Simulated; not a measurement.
# Rh8Tm8, a composed functional: a self-consistent calculation at fixed positions

Program: an electronic-structure code (development build), plane waves with its own PAW datasets. The cell is a slab in vacuum. It was generated, and needn't be a real material.

## Input

Lengths are in Å, energies in eV and positions fractional. Keys for the starting density, mixing and convergence are left out.

```yaml
crystal:
  lattice:
    - [4.736039, 0.0, 0.0]
    - [-0.069143, -3.281974, 0.0]
    - [0.0, 0.0, 26.482214]
  atoms:
    - { symbol: Rh, position: [0.27215, 0.03214, 0.04448] }
    - { symbol: Rh, position: [0.730248, 0.102857, 0.138145] }
    - { symbol: Rh, position: [0.254647, 0.056718, 0.221803] }
    - { symbol: Rh, position: [0.763953, 0.128517, 0.30867] }
    - { symbol: Rh, position: [0.241714, 0.196923, 0.398843] }
    - { symbol: Rh, position: [0.752833, 0.251339, 0.484381] }
    - { symbol: Rh, position: [0.284615, 0.246733, 0.571976] }
    - { symbol: Rh, position: [0.760217, 0.354634, 0.664477] }
    - { symbol: Tm, position: [0.732848, 0.554523, 0.044648] }
    - { symbol: Tm, position: [0.247998, 0.571166, 0.130565] }
    - { symbol: Tm, position: [0.731359, 0.61492, 0.213202] }
    - { symbol: Tm, position: [0.258585, 0.6659, 0.305028] }
    - { symbol: Tm, position: [0.782776, 0.693619, 0.397505] }
    - { symbol: Tm, position: [0.310335, 0.746014, 0.483246] }
    - { symbol: Tm, position: [0.726675, 0.769111, 0.569622] }
    - { symbol: Tm, position: [0.272449, 0.841719, 0.662744] }
kpoints:
  mp_grid: { grid: [4, 6, 1], shift: [0.0, 0.0, 0.0] }
magnetization:
  spin_polarized: false
scf:
  occupations: { method: fermi_dirac }
  lower_state_search: "off"
hamiltonian:
  pseudopotentials: { kind: paw }
  xc: { exchange: slater, correlation: pbe }
basis:
  ecutwfc: 420
```

## Result

- Free energy: -150646.3583 eV per cell, -9415.3974 eV per atom (its zero depends on the PAW datasets)
- Energy extrapolated to zero smearing: -150644.7759 eV per cell
- Valence electrons: 320
- k-points at the start of the run: 14
- Spin: not polarised

Electrons near each atom are the smooth valence density's integral over a sphere (radii in Å: Rh 1.40, Tm 1.40). The spheres may overlap, only waves up to 11 Å⁻¹ are summed, and the values aren't ionic charges.

| Atom | Electrons |
|---|---|
| Rh 1 | 16.18 |
| Rh 2 | 16.39 |
| Rh 3 | 16.30 |
| Rh 4 | 16.18 |
| Rh 5 | 16.26 |
| Rh 6 | 16.35 |
| Rh 7 | 16.29 |
| Rh 8 | 16.07 |
| Tm 9 | 21.02 |
| Tm 10 | 21.13 |
| Tm 11 | 21.26 |
| Tm 12 | 21.14 |
| Tm 13 | 21.15 |
| Tm 14 | 21.23 |
| Tm 15 | 21.17 |
| Tm 16 | 21.01 |

Long-wave Fourier components of the smooth valence density, as its integral over the cell times exp(-iG·r), in electrons:

| h k l | d, Å | Re | Im |
|---|---|---|---|
| 0 0 1 | 26.482 | -68.8 | -93.5 |
| 0 0 2 | 13.241 | 19.4 | -69.3 |
| 0 0 3 | 8.827 | 11.2 | -9.15 |
| 0 0 4 | 6.621 | -14.9 | -5.33 |
| 0 0 5 | 5.296 | -4.09 | -33.1 |
| 1 0 0 | 4.735 | -17.9 | 1.04 |
| 1 0 1 | 4.661 | 6.11 | 0.56 |
| 1 0 -1 | 4.661 | 1.53 | 3.41 |
| 1 0 2 | 4.458 | -9.56 | 20.7 |
| 1 0 -2 | 4.458 | -8.43 | -7.02 |
| 0 0 6 | 4.414 | 19.1 | -18.1 |
| 1 0 3 | 4.173 | 6.49 | -10.0 |
| 1 0 -3 | 4.173 | 9.21 | 2.25 |
| 1 0 4 | 3.851 | -8.37 | 6.67 |

This state isn't known to be the ground state.
